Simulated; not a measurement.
# F6MnRb2Na, PBE +U: a self-consistent calculation at fixed positions

Program: an electronic-structure code (development build), plane waves with its own PAW datasets. The cell matches entry 1532271 of the Crystallography Open Database, at 0.973 times its volume per atom.

## Input

Lengths are in Å, energies in eV and positions fractional. Keys for the starting density, mixing and convergence are left out.

```yaml
crystal:
  lattice:
    - [-2.930635, 2.930635, 4.29066764]
    - [2.930635, -2.930635, 4.29066764]
    - [2.930635, 2.930635, -4.29066764]
  atoms:
    - { symbol: F, position: [0.231, 0.231, 0.0] }
    - { symbol: F, position: [0.769, 0.769, 0.0] }
    - { symbol: Mn, position: [0.0, 0.0, 0.0] }
    - { symbol: Rb, position: [0.75, 0.25, 0.5] }
    - { symbol: Rb, position: [0.25, 0.75, 0.5] }
    - { symbol: F, position: [0.221, 0.221, 0.442] }
    - { symbol: F, position: [0.221, 0.779, 0.0] }
    - { symbol: F, position: [0.779, 0.779, 0.558] }
    - { symbol: F, position: [0.779, 0.221, 0.0] }
    - { symbol: Na, position: [0.5, 0.5, 0.0] }
kpoints:
  mp_grid: { grid: [4, 4, 4], shift: [0.0, 0.0, 0.0] }
magnetization:
  spin_polarized: true
scf:
  occupations: { method: fermi_dirac }
hamiltonian:
  pseudopotentials: { kind: paw }
  xc: pbe
  hubbard: { projectors: atomic, sites: [{ species: Mn, l: d, u_eff: 4.61 }] }
basis:
  ecutwfc: 420
```

## Result

- Free energy: -16777.8400 eV per cell, -1677.7840 eV per atom (its zero depends on the PAW datasets)
- Energy extrapolated to zero smearing: -16777.8395 eV per cell
- Valence electrons: 84
- k-points at the start of the run: 36 (the crystal's symmetry wasn't imposed)
- Spin: collinear
- Total spin moment of the cell: about 4.0 μB

Electrons near each atom are the smooth valence density's integral over a sphere (radii in Å: F 0.96, Mn 1.40, Rb 1.40, Na 1.40). The spheres may overlap, only waves up to 11 Å⁻¹ are summed, and the values aren't ionic charges. The spin moments are the program's own, from other spheres that don't overlap.

| Atom | Electrons | Spin moment, μB |
|---|---|---|
| F 1 | 6.74 | 0.06 |
| F 2 | 6.74 | 0.06 |
| Mn 3 | 15.77 | 3.24 |
| Rb 4 | 7.48 | 0.00 |
| Rb 5 | 7.48 | 0.00 |
| F 6 | 6.76 | 0.00 |
| F 7 | 6.76 | 0.00 |
| F 8 | 6.76 | 0.00 |
| F 9 | 6.76 | 0.00 |
| Na 10 | 8.39 | 0.00 |

Eigenvalues of the Hubbard occupation matrices (spin up; spin down):

- Mn 3 3d: 0.49 0.99 1.00 1.00 1.00; 0.11 0.11 0.13 0.26 0.34

Long-wave Fourier components of the smooth valence density, as the integral over the cell of the density times exp(-iG·r), in electrons:

| h k l | d, Å | Re | Im |
|---|---|---|---|
| 0 1 0 | 4.840 | 11.0 | 0.00 |
| 0 1 -1 | 4.840 | 11.0 | 0.00 |
| 1 0 0 | 4.840 | 11.0 | 0.00 |
| 1 0 -1 | 4.840 | 11.0 | 0.00 |
| 1 1 -1 | 4.291 | 20.4 | 0.00 |
| 0 0 1 | 4.144 | 21.1 | 0.00 |
| 1 -1 0 | 4.144 | 21.1 | 0.00 |
| 0 2 -1 | 2.981 | 15.0 | 0.00 |
| 1 1 0 | 2.981 | 15.0 | 0.00 |
| 1 1 -2 | 2.981 | 15.0 | 0.00 |
| 2 0 -1 | 2.981 | 15.0 | 0.00 |
| 1 -1 1 | 2.931 | 15.3 | 0.00 |
| 1 -1 -1 | 2.931 | 15.3 | 0.00 |
| 1 2 -2 | 2.571 | 3.09 | 0.00 |

This state isn't known to be the ground state.
